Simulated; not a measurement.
# Ag4O8Co4, a composed functional: a self-consistent calculation at fixed positions

Program: an electronic-structure code (development build), plane waves with its own PAW datasets. The cell is a slab in vacuum. It was generated, and needn't be a real material.

## Input

Lengths are in Å, energies in eV and positions fractional. Keys for the starting density, mixing and convergence are left out.

```yaml
crystal:
  lattice:
    - [6.615722, 0.0, 0.0]
    - [-0.724308, 2.923927, 0.0]
    - [0.0, 0.0, 21.740115]
  atoms:
    - { symbol: Ag, position: [0.065432, 0.552425, 0.110944] }
    - { symbol: Ag, position: [0.138737, 0.075444, 0.231361] }
    - { symbol: Ag, position: [0.185123, 0.610929, 0.345879] }
    - { symbol: Ag, position: [0.260894, 0.129808, 0.466384] }
    - { symbol: O, position: [0.388227, 0.709485, 0.092626] }
    - { symbol: O, position: [0.44869, 0.273238, 0.216958] }
    - { symbol: O, position: [0.510528, 0.755834, 0.33442] }
    - { symbol: O, position: [0.597429, 0.305425, 0.450037] }
    - { symbol: O, position: [0.660914, 0.853896, 0.003812] }
    - { symbol: O, position: [0.745029, 0.390806, 0.127363] }
    - { symbol: O, position: [0.791079, 0.899558, 0.243956] }
    - { symbol: O, position: [0.878352, 0.46919, 0.362373] }
    - { symbol: Co, position: [0.535282, 0.308942, 0.049198], spin: 3.0 }
    - { symbol: Co, position: [0.608072, 0.821773, 0.172153], spin: -3.0 }
    - { symbol: Co, position: [0.674232, 0.348718, 0.285883], spin: 3.0 }
    - { symbol: Co, position: [0.726323, 0.881911, 0.407194], spin: -3.0 }
kpoints:
  mp_grid: { grid: [3, 6, 1], shift: [0.0, 0.0, 0.0] }
magnetization:
  spin_polarized: true
scf:
  occupations: { method: fermi_dirac }
hamiltonian:
  pseudopotentials: { kind: paw }
  xc: { exchange: slater, correlation: lda }
basis:
  ecutwfc: 420
```

## Result

- Free energy: -54509.8856 eV per cell, -3406.8679 eV per atom (its zero depends on the PAW datasets)
- Energy extrapolated to zero smearing: -54509.7032 eV per cell
- Valence electrons: 192
- k-points at the start of the run: 10
- Spin: collinear
- Total spin moment of the cell: about 0.4 μB

Electrons near each atom are the smooth valence density's integral over a sphere (radii in Å: Ag 1.40, O 0.95, Co 1.39). The spheres may overlap, only waves up to 11 Å⁻¹ are summed, and the values aren't ionic charges. The spin moments are the program's own, from other spheres that don't overlap.

| Atom | Electrons | Spin moment, μB |
|---|---|---|
| Ag 1 | 18.05 | 0.00 |
| Ag 2 | 18.09 | 0.00 |
| Ag 3 | 18.17 | 0.00 |
| Ag 4 | 17.88 | 0.00 |
| O 5 | 5.54 | 0.02 |
| O 6 | 5.55 | -0.01 |
| O 7 | 5.51 | -0.14 |
| O 8 | 5.49 | -0.15 |
| O 9 | 5.39 | 0.30 |
| O 10 | 5.54 | 0.12 |
| O 11 | 5.58 | 0.01 |
| O 12 | 5.57 | -0.01 |
| Co 13 | 16.73 | 1.68 |
| Co 14 | 16.96 | -0.02 |
| Co 15 | 17.02 | 0.08 |
| Co 16 | 16.77 | -1.56 |

Long-wave Fourier components of the smooth valence density, as the integral over the cell of the density times exp(-iG·r), in electrons:

| h k l | d, Å | Re | Im |
|---|---|---|---|
| 0 0 1 | 21.740 | -2.27 | -127 |
| 0 0 2 | 10.870 | -10.8 | 1.56 |
| 0 0 3 | 7.247 | -1.60 | -34.8 |
| 1 0 0 | 6.422 | -22.2 | 7.90 |
| 1 0 1 | 6.159 | -1.21 | 17.2 |
| 1 0 -1 | 6.159 | -17.0 | 3.54 |
| 1 0 2 | 5.529 | -16.1 | -1.84 |
| 1 0 -2 | 5.529 | -11.9 | -10.2 |
| 0 0 4 | 5.435 | -4.97 | 1.54 |
| 1 0 3 | 4.806 | -4.25 | 19.3 |
| 1 0 -3 | 4.806 | -4.16 | 6.25 |
| 0 0 5 | 4.348 | -3.29 | -19.8 |
| 1 0 4 | 4.149 | -20.0 | -5.59 |
| 1 0 -4 | 4.149 | -12.8 | -5.91 |

This state isn't known to be the ground state.
